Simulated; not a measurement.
# Eu4Au6Sn4, PBE: a self-consistent calculation at fixed positions

Program: an electronic-structure code (development build), plane waves with its own PAW datasets. The cell is a known structure type with other elements put in, then strained and with its atoms displaced. It was generated, and needn't be a real material.

## Input

Lengths are in Å, energies in eV and positions fractional. Keys for the starting density, mixing and convergence are left out.

```yaml
crystal:
  lattice:
    - [5.017093, 0.004363, 0.003101]
    - [-2.504768, 4.355702, 0.002536]
    - [-2.497122, 1.465914, 16.43964]
  atoms:
    - { symbol: Eu, position: [0.419204, 0.607404, 0.281886] }
    - { symbol: Eu, position: [0.604246, 0.418459, 0.722904] }
    - { symbol: Eu, position: [0.510856, 0.489172, 0.485552] }
    - { symbol: Eu, position: [0.983219, 0.972276, 0.995573] }
    - { symbol: Au, position: [0.097653, 0.922323, 0.206553] }
    - { symbol: Au, position: [0.919124, 0.019282, 0.810271] }
    - { symbol: Au, position: [0.204434, 0.772208, 0.608632] }
    - { symbol: Au, position: [0.796082, 0.215319, 0.388029] }
    - { symbol: Au, position: [0.369847, 0.64596, 0.076461] }
    - { symbol: Au, position: [0.6092, 0.361188, 0.928631] }
    - { symbol: Sn, position: [0.154433, 0.891793, 0.378427] }
    - { symbol: Sn, position: [0.885567, 0.118014, 0.642342] }
    - { symbol: Sn, position: [0.319808, 0.712652, 0.879389] }
    - { symbol: Sn, position: [0.694325, 0.244932, 0.126568] }
kpoints:
  mp_grid: { grid: [4, 4, 2], shift: [0.0, 0.5, 0.0] }
magnetization:
  spin_polarized: false
scf:
  occupations: { method: fermi_dirac }
  lower_state_search: "off"
hamiltonian:
  pseudopotentials: { kind: paw }
  xc: pbe
basis:
  ecutwfc: 420
```

## Result

- Free energy: -138040.8869 eV per cell, -9860.0634 eV per atom (its zero depends on the PAW datasets)
- Energy extrapolated to zero smearing: -138039.1359 eV per cell
- Valence electrons: 238
- k-points at the start of the run: 16
- Spin: not polarised

Electrons near each atom are the smooth valence density's integral over a sphere (radii in Å: Eu 1.40, Au 1.40, Sn 1.40). The spheres may overlap, only waves up to 11 Å⁻¹ are summed, and the values aren't ionic charges.

| Atom | Electrons |
|---|---|
| Eu 1 | 14.75 |
| Eu 2 | 14.70 |
| Eu 3 | 14.68 |
| Eu 4 | 14.74 |
| Au 5 | 17.82 |
| Au 6 | 17.85 |
| Au 7 | 17.74 |
| Au 8 | 17.81 |
| Au 9 | 17.80 |
| Au 10 | 17.84 |
| Sn 11 | 12.32 |
| Sn 12 | 12.28 |
| Sn 13 | 12.16 |
| Sn 14 | 12.11 |

Long-wave Fourier components of the smooth valence density, as its integral over the cell times exp(-iG·r), in electrons:

| h k l | d, Å | Re | Im |
|---|---|---|---|
| 0 0 1 | 16.440 | 11.6 | -1.57 |
| 0 0 2 | 8.220 | -0.24 | 7.20 |
| 0 0 3 | 5.480 | 12.2 | -1.39 |
| 0 1 0 | 4.340 | 7.78 | 8.12 |
| 1 0 0 | 4.335 | -2.95 | -0.50 |
| 1 -1 -1 | 4.328 | 9.11 | -5.68 |
| 0 1 1 | 4.293 | 13.4 | 2.43 |
| 1 0 -1 | 4.284 | 12.7 | -2.19 |
| 1 -1 0 | 4.279 | 6.28 | -2.88 |
| 0 0 4 | 4.110 | -26.4 | 9.08 |
| 0 1 -1 | 4.106 | -4.82 | 4.04 |
| 1 0 1 | 4.106 | -20.9 | 5.60 |
| 1 -1 -2 | 4.098 | -6.03 | -10.6 |
| 0 1 2 | 3.989 | -1.21 | -1.30 |

This state isn't known to be the ground state.
